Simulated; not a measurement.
# TeRu, PBEsol with spin-orbit coupling: a self-consistent calculation at fixed positions

Program: an electronic-structure code (development build), plane waves with its own PAW datasets. The cell is a known structure type with other elements put in, at an estimated volume. It was generated, and needn't be a real material.

## Input

Lengths are in Å, energies in eV and positions fractional. Keys for the starting density, mixing and convergence are left out.

```yaml
crystal:
  lattice:
    - [3.51365652, 0.0, 0.0]
    - [0.0, 3.51365652, 0.0]
    - [0.0, 0.0, 3.92086873]
  atoms:
    - { symbol: Te, position: [0.5, 0.5, 0.5] }
    - { symbol: Ru, position: [0.0, 0.0, 0.0], spin: 2, spin_axis: [0.0, 0.0, 1.0] }
kpoints:
  mp_grid: { grid: [5, 5, 5], shift: [0.5, 0.5, 0.5] }
magnetization:
  noncollinear: true
  spin_orbit: true
scf:
  occupations: { method: fermi_dirac }
hamiltonian:
  pseudopotentials: { kind: paw_fr }
  xc: pbesol
basis:
  ecutwfc: 420
```

## Result

- Free energy: -12720.1253 eV per cell, -6360.0626 eV per atom (its zero depends on the PAW datasets)
- Energy extrapolated to zero smearing: -12720.0765 eV per cell
- Valence electrons: 32
- k-points at the start of the run: 18
- Spin: spinor wavefunctions
- Total spin moment of the cell: about (0.0, 0.0, 0.8) μB

Electrons near each atom are the smooth valence density's integral over a sphere (radii in Å: Te 1.40, Ru 1.40). The spheres may overlap, only waves up to 11 Å⁻¹ are summed, and the values aren't ionic charges. The spin moments are the program's own, under a smooth weight round each atom that overlaps its neighbours', so an atom can show some of a neighbour's spin and they needn't add up to the total.

| Atom | Electrons | Spin moment (x, y, z), μB |
|---|---|---|
| Te 1 | 13.88 | 0.00, 0.00, -0.01 |
| Ru 2 | 14.60 | 0.00, 0.00, 0.64 |

Long-wave Fourier components of the smooth valence density, as its integral over the cell times exp(-iG·r), in electrons:

| h k l | d, Å | Re | Im |
|---|---|---|---|
| 0 0 1 | 3.921 | 0.40 | 0.00 |
| 0 1 0 | 3.514 | 0.37 | 0.00 |
| 1 0 0 | 3.514 | 0.37 | 0.00 |
| 0 1 1 | 2.617 | 16.5 | 0.00 |
| 0 1 -1 | 2.617 | 16.5 | 0.00 |
| 1 0 1 | 2.617 | 16.5 | 0.00 |
| 1 0 -1 | 2.617 | 16.5 | 0.00 |
| 1 1 0 | 2.485 | 15.6 | 0.00 |
| 1 -1 0 | 2.485 | 15.6 | 0.00 |
| 1 1 1 | 2.099 | -0.12 | 0.00 |
| 1 1 -1 | 2.099 | -0.12 | 0.00 |
| 1 -1 1 | 2.099 | -0.12 | 0.00 |
| 1 -1 -1 | 2.099 | -0.12 | 0.00 |
| 0 0 2 | 1.960 | 11.4 | 0.00 |

This state isn't known to be the ground state.
